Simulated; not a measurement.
# Sb3Tm, r2SCAN: a self-consistent calculation at fixed positions

Program: an electronic-structure code (development build), plane waves with its own PAW datasets. The cell is a known structure type with other elements put in, at an estimated volume. It was generated, and needn't be a real material.

## Input

Lengths are in Å, energies in eV and positions fractional. Keys for the starting density, mixing and convergence are left out.

```yaml
crystal:
  lattice:
    - [4.740453, 0.0, 0.0]
    - [0.0, 4.740453, 0.0]
    - [0.0, 0.0, 4.740453]
  atoms:
    - { symbol: Sb, position: [0.0, 0.5, 0.5] }
    - { symbol: Sb, position: [0.5, 0.0, 0.5] }
    - { symbol: Sb, position: [0.5, 0.5, 0.0] }
    - { symbol: Tm, position: [0.0, 0.0, 0.0] }
kpoints:
  mp_grid: { grid: [4, 4, 4], shift: [0.5, 0.5, 0.5] }
magnetization:
  spin_polarized: false
scf:
  occupations: { method: fermi_dirac }
  lower_state_search: standard
hamiltonian:
  pseudopotentials: { kind: paw }
  xc: r2scan
basis:
  ecutwfc: 500
```

## Result

- Free energy: -32421.1436 eV per cell, -8105.2859 eV per atom (its zero depends on the PAW datasets)
- Energy extrapolated to zero smearing: -32421.0085 eV per cell
- Valence electrons: 68
- k-points at the start of the run: 4
- Spin: not polarised

Electrons near each atom are the smooth valence density's integral over a sphere (radii in Å: Sb 1.40, Tm 1.40). The spheres may overlap, only waves up to 11 Å⁻¹ are summed, and the values aren't ionic charges.

| Atom | Electrons |
|---|---|
| Sb 1 | 13.06 |
| Sb 2 | 13.06 |
| Sb 3 | 13.06 |
| Tm 4 | 20.82 |

Long-wave Fourier components of the smooth valence density, as its integral over the cell times exp(-iG·r), in electrons:

| h k l | d, Å | Re | Im |
|---|---|---|---|
| 0 0 1 | 4.740 | 7.41 | 0.00 |
| 0 1 0 | 4.740 | 7.41 | 0.00 |
| 1 0 0 | 4.740 | 7.41 | 0.00 |
| 0 1 1 | 3.352 | 7.00 | 0.00 |
| 0 1 -1 | 3.352 | 7.00 | 0.00 |
| 1 0 1 | 3.352 | 7.00 | 0.00 |
| 1 0 -1 | 3.352 | 7.00 | 0.00 |
| 1 1 0 | 3.352 | 7.00 | 0.00 |
| 1 -1 0 | 3.352 | 7.00 | 0.00 |
| 1 1 1 | 2.737 | 39.4 | 0.00 |
| 1 1 -1 | 2.737 | 39.4 | 0.00 |
| 1 -1 1 | 2.737 | 39.4 | 0.00 |
| 1 -1 -1 | 2.737 | 39.4 | 0.00 |
| 0 0 2 | 2.370 | 34.7 | 0.00 |

This state isn't known to be the ground state.
